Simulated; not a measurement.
# O6Cr2, PBE with spin-orbit coupling: a self-consistent calculation at fixed positions

Program: an electronic-structure code (development build), plane waves with its own PAW datasets. The cell matches entry 1535017 of the Crystallography Open Database, at 1.000 times its volume per atom.

## Input

Lengths are in Å, energies in eV and positions fractional. Keys for the starting density, mixing and convergence are left out.

```yaml
crystal:
  lattice:
    - [2.3945, 4.2785, 0.0]
    - [2.3945, -4.2785, 0.0]
    - [0.0, 0.0, -5.743]
  atoms:
    - { symbol: O, position: [0.142, 0.458, 0.75] }
    - { symbol: O, position: [0.458, 0.142, 0.25] }
    - { symbol: Cr, position: [0.9, 0.1, 0.75] }
    - { symbol: Cr, position: [0.1, 0.9, 0.25] }
    - { symbol: O, position: [0.883, 0.883, 0.0] }
    - { symbol: O, position: [0.883, 0.883, 0.5] }
    - { symbol: O, position: [0.658, 0.208, 0.75] }
    - { symbol: O, position: [0.208, 0.658, 0.25] }
kpoints:
  mp_grid: { grid: [4, 4, 3], shift: [0.5, 0.5, 0.5] }
magnetization:
  noncollinear: true
  spin_orbit: true
scf:
  occupations: { method: fermi_dirac }
hamiltonian:
  pseudopotentials: { kind: paw_fr }
  xc: pbe
basis:
  ecutwfc: 420
```

## Result

- Free energy: -10155.5650 eV per cell, -1269.4456 eV per atom (its zero depends on the PAW datasets)
- Energy extrapolated to zero smearing: -10155.5647 eV per cell
- Valence electrons: 64
- k-points at the start of the run: 12
- Spin: spinor wavefunctions, with every site's spin moment under 0.01 μB

Electrons near each atom are the smooth valence density's integral over a sphere (radii in Å: O 0.95, Cr 1.40). The spheres may overlap, only waves up to 11 Å⁻¹ are summed, and the values aren't ionic charges.

| Atom | Electrons |
|---|---|
| O 1 | 5.76 |
| O 2 | 5.76 |
| Cr 3 | 17.06 |
| Cr 4 | 17.06 |
| O 5 | 5.73 |
| O 6 | 5.73 |
| O 7 | 5.74 |
| O 8 | 5.74 |

Long-wave Fourier components of the smooth valence density, as its integral over the cell times exp(-iG·r), in electrons:

| h k l | d, Å | Re | Im |
|---|---|---|---|
| 1 -1 0 | 4.279 | 3.15 | 0.00 |
| 0 1 0 | 4.179 | 21.9 | 0.95 |
| 1 0 0 | 4.179 | 21.9 | 0.95 |
| 1 -1 1 | 3.431 | -24.6 | 0.00 |
| 1 -1 -1 | 3.431 | 24.6 | 0.00 |
| 0 1 1 | 3.379 | 17.6 | -3.72 |
| 0 1 -1 | 3.379 | -17.6 | 3.72 |
| 1 0 1 | 3.379 | -17.6 | 3.72 |
| 1 0 -1 | 3.379 | 17.6 | -3.72 |
| 0 0 2 | 2.872 | -26.3 | 0.00 |
| 1 -2 0 | 2.451 | 5.92 | -13.4 |
| 2 -1 0 | 2.451 | 5.92 | 13.4 |
| 1 1 0 | 2.394 | 15.3 | 17.1 |
| 1 -1 2 | 2.384 | 12.7 | 0.00 |

This state isn't known to be the ground state.
